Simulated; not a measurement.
# Gd6In2N2, PBE: a self-consistent calculation at fixed positions

Program: an electronic-structure code (development build), plane waves with its own PAW datasets. The cell is a known structure type with other elements put in, at an estimated volume. It was generated, and needn't be a real material.

## Input

Lengths are in Å, energies in eV and positions fractional. Keys for the starting density, mixing and convergence are left out.

```yaml
crystal:
  lattice:
    - [4.95672124, 0.0, 4.95672124]
    - [0.0, 4.95672124, 0.0]
    - [4.95672124, 0.0, -4.95672124]
  atoms:
    - { symbol: Gd, position: [0.25, 0.5, 0.25], spin: 7.0 }
    - { symbol: Gd, position: [0.75, 0.5, 0.75], spin: -7.0 }
    - { symbol: Gd, position: [0.25, 0.5, 0.75], spin: 7.0 }
    - { symbol: Gd, position: [0.75, 0.5, 0.25], spin: -7.0 }
    - { symbol: Gd, position: [0.0, 0.0, 0.5], spin: 7.0 }
    - { symbol: Gd, position: [0.5, 0.0, 0.0], spin: -7.0 }
    - { symbol: In, position: [0.0, 0.0, 0.0] }
    - { symbol: In, position: [0.5, 0.0, 0.5] }
    - { symbol: "N", position: [0.0, 0.5, 0.5] }
    - { symbol: "N", position: [0.5, 0.5, 0.0] }
kpoints:
  mp_grid: { grid: [3, 4, 3], shift: [0.0, 0.5, 0.0] }
magnetization:
  spin_polarized: true
scf:
  occupations: { method: methfessel_paxton, width: 0.1752 }
hamiltonian:
  pseudopotentials: { kind: paw }
  xc: pbe
basis:
  ecutwfc: 420
```

## Result

- Free energy: -67966.4502 eV per cell, -6796.6450 eV per atom (its zero depends on the PAW datasets)
- Energy extrapolated to zero smearing: -67966.4584 eV per cell
- Valence electrons: 144
- k-points at the start of the run: 8
- Spin: collinear
- Total spin moment of the cell: about 0.0 μB

Electrons near each atom are the smooth valence density's integral over a sphere (radii in Å: Gd 1.40, In 1.40, N 1.02). The spheres may overlap, only waves up to 11 Å⁻¹ are summed, and the values aren't ionic charges. The spin moments are the program's own, from other spheres that don't overlap.

| Atom | Electrons | Spin moment, μB |
|---|---|---|
| Gd 1 | 15.74 | 6.89 |
| Gd 2 | 15.74 | -6.89 |
| Gd 3 | 15.74 | 6.89 |
| Gd 4 | 15.74 | -6.89 |
| Gd 5 | 15.74 | 6.90 |
| Gd 6 | 15.74 | -6.90 |
| In 7 | 11.48 | 0.00 |
| In 8 | 11.48 | 0.00 |
| N 9 | 4.79 | -0.03 |
| N 10 | 4.79 | 0.03 |

Long-wave Fourier components of the smooth valence density, as its integral over the cell times exp(-iG·r), in electrons:

| h k l | d, Å | Re | Im |
|---|---|---|---|
| 0 1 0 | 4.957 | -16.4 | 0.00 |
| 1 0 1 | 4.957 | -16.3 | 0.00 |
| 1 0 -1 | 4.957 | -16.3 | 0.00 |
| 0 0 2 | 3.505 | 1.55 | 0.00 |
| 1 1 1 | 3.505 | 1.54 | 0.00 |
| 1 1 -1 | 3.505 | 1.54 | 0.00 |
| 1 -1 1 | 3.505 | 1.54 | 0.00 |
| 1 -1 -1 | 3.505 | 1.54 | 0.00 |
| 2 0 0 | 3.505 | 1.55 | 0.01 |
| 0 1 2 | 2.862 | 67.4 | 0.00 |
| 0 1 -2 | 2.862 | 67.4 | 0.00 |
| 2 1 0 | 2.862 | 67.4 | 0.00 |
| 2 -1 0 | 2.862 | 67.4 | 0.00 |
| 0 2 0 | 2.478 | 69.9 | 0.00 |

This state isn't known to be the ground state.
